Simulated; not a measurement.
# Ho2S4Rb2, PBE +U: a self-consistent calculation at fixed positions

Program: an electronic-structure code (development build), plane waves with its own PAW datasets. The cell matches entry 4030786 of the Crystallography Open Database, at 1.026 times its volume per atom.

## Input

Lengths are in Å, energies in eV and positions fractional. Keys for the starting density, mixing and convergence are left out.

```yaml
crystal:
  lattice:
    - [2.035536, 1.175216, 7.678939]
    - [-2.035536, 3.525648, 0.0]
    - [2.035536, 5.87608, -7.678939]
  atoms:
    - { symbol: Ho, position: [0.0, 0.5, 0.5], spin: 4.0 }
    - { symbol: Ho, position: [0.5, 0.5, 0.0], spin: -4.0 }
    - { symbol: S, position: [0.4618, 0.2309, 0.7691] }
    - { symbol: S, position: [0.9618, 0.2309, 0.2691] }
    - { symbol: S, position: [0.0382, 0.7691, 0.7309] }
    - { symbol: S, position: [0.5382, 0.7691, 0.2309] }
    - { symbol: Rb, position: [0.0, 0.0, 0.0] }
    - { symbol: Rb, position: [0.5, 0.0, 0.5] }
kpoints:
  mp_grid: { grid: [3, 5, 3], shift: [0.0, 0.0, 0.5] }
magnetization:
  spin_polarized: true
scf:
  occupations: { method: fermi_dirac }
hamiltonian:
  pseudopotentials: { kind: paw }
  xc: pbe
  hubbard:
    projectors: all-electron-ortho-atomic
    sites: [{ species: Ho, l: f, u_eff: 5.04 }]
    double_counting: amf
basis:
  ecutwfc: 420
```

## Result

- Free energy: -32804.9403 eV per cell, -4100.6175 eV per atom (its zero depends on the PAW datasets)
- Energy extrapolated to zero smearing: -32804.9402 eV per cell
- Valence electrons: 84
- k-points at the start of the run: 23
- Spin: collinear, with every site's spin moment under 0.01 μB

Electrons near each atom are the smooth valence density's integral over a sphere (radii in Å: Ho 1.40, S 1.32, Rb 1.40). The spheres may overlap, only waves up to 11 Å⁻¹ are summed, and the values aren't ionic charges.

| Atom | Electrons |
|---|---|
| Ho 1 | 18.69 |
| Ho 2 | 18.69 |
| S 3 | 5.38 |
| S 4 | 5.38 |
| S 5 | 5.38 |
| S 6 | 5.38 |
| Rb 7 | 7.47 |
| Rb 8 | 7.47 |

Long-wave Fourier components of the smooth valence density, as its integral over the cell times exp(-iG·r), in electrons:

| h k l | d, Å | Re | Im |
|---|---|---|---|
| 1 0 -1 | 7.679 | -30.6 | 0.00 |
| 2 0 -2 | 3.840 | 30.2 | 0.00 |
| 1 0 1 | 3.485 | -17.7 | 0.00 |
| 0 1 0 | 3.485 | -17.7 | 0.00 |
| 0 1 2 | 3.485 | -17.7 | 0.00 |
| 0 0 2 | 3.371 | 25.8 | 0.00 |
| 1 1 1 | 3.371 | 25.8 | 0.00 |
| 1 -1 -1 | 3.371 | 25.8 | 0.00 |
| 2 0 0 | 3.007 | 44.8 | 0.00 |
| 1 1 -1 | 3.007 | 44.8 | 0.00 |
| 1 -1 -3 | 3.007 | 44.8 | 0.00 |
| 1 0 -3 | 2.800 | -12.6 | 0.00 |
| 2 1 0 | 2.800 | -12.6 | 0.00 |
| 2 -1 -2 | 2.800 | -12.6 | 0.00 |

This state isn't known to be the ground state. An open f shell has many self-consistent states, and a run often ends in a higher one.
